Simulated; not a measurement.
# Ca3Ti7Ag2, a composed functional: a self-consistent calculation at fixed positions

Program: an electronic-structure code (development build), plane waves with its own PAW datasets. The cell is a known structure type with other elements put in, at an estimated volume. It was generated, and needn't be a real material.

## Input

Lengths are in Å, energies in eV and positions fractional. Keys for the starting density, mixing and convergence are left out.

```yaml
crystal:
  lattice:
    - [2.847882, 4.93267, 0.0]
    - [-2.847882, 4.93267, 0.0]
    - [0.0, -3.288447, 9.05938]
  atoms:
    - { symbol: Ca, position: [0.1429, 0.1429, 0.4287] }
    - { symbol: Ca, position: [0.8571, 0.8571, 0.5713] }
    - { symbol: Ti, position: [0.581, 0.581, 0.254] }
    - { symbol: Ti, position: [0.092, 0.581, 0.254] }
    - { symbol: Ti, position: [0.581, 0.092, 0.254] }
    - { symbol: Ti, position: [0.908, 0.419, 0.746] }
    - { symbol: Ti, position: [0.419, 0.419, 0.746] }
    - { symbol: Ti, position: [0.419, 0.908, 0.746] }
    - { symbol: Ti, position: [0.5, 0.5, 0.5] }
    - { symbol: Ca, position: [0.0, 0.0, 0.0] }
    - { symbol: Ag, position: [0.3356, 0.3356, 0.0068] }
    - { symbol: Ag, position: [0.6644, 0.6644, 0.9932] }
kpoints:
  mp_grid: { grid: [4, 4, 2], shift: [0.0, 0.0, 0.0] }
magnetization:
  spin_polarized: false
scf:
  occupations: { method: fermi_dirac }
  lower_state_search: "off"
hamiltonian:
  pseudopotentials: { kind: paw }
  xc: { exchange: { rpbe: 0.69, slater: 0.31 }, correlation: pbe }
basis:
  ecutwfc: 420
```

## Result

- Free energy: -37833.0249 eV per cell, -3152.7521 eV per atom (its zero depends on the PAW datasets)
- Energy extrapolated to zero smearing: -37832.6269 eV per cell
- Valence electrons: 152
- k-points at the start of the run: 14
- Spin: not polarised

Electrons near each atom are the smooth valence density's integral over a sphere (radii in Å: Ca 1.40, Ti 1.40, Ag 1.40). The spheres may overlap, only waves up to 11 Å⁻¹ are summed, and the values aren't ionic charges.

| Atom | Electrons |
|---|---|
| Ca 1 | 8.57 |
| Ca 2 | 8.57 |
| Ti 3 | 10.87 |
| Ti 4 | 10.87 |
| Ti 5 | 10.87 |
| Ti 6 | 10.87 |
| Ti 7 | 10.87 |
| Ti 8 | 10.87 |
| Ti 9 | 10.99 |
| Ca 10 | 8.37 |
| Ag 11 | 18.19 |
| Ag 12 | 18.19 |

Long-wave Fourier components of the smooth valence density, as its integral over the cell times exp(-iG·r), in electrons:

| h k l | d, Å | Re | Im |
|---|---|---|---|
| 0 0 1 | 9.059 | 15.7 | 0.00 |
| 1 0 0 | 4.853 | -26.6 | 0.00 |
| 1 1 -1 | 4.853 | -26.6 | 0.00 |
| 0 1 0 | 4.853 | -26.6 | 0.00 |
| 1 0 -1 | 4.637 | -9.00 | 0.00 |
| 0 1 -1 | 4.637 | -9.00 | 0.00 |
| 1 1 0 | 4.637 | -9.00 | 0.00 |
| 0 0 2 | 4.530 | 1.01 | 0.00 |
| 0 1 1 | 3.992 | -5.20 | 0.00 |
| 1 0 1 | 3.992 | -5.20 | 0.00 |
| 1 1 -2 | 3.992 | -5.20 | 0.00 |
| 1 0 -2 | 3.653 | -1.66 | 0.00 |
| 0 1 -2 | 3.653 | -1.66 | 0.00 |
| 1 1 1 | 3.653 | -1.66 | 0.00 |

This state isn't known to be the ground state.
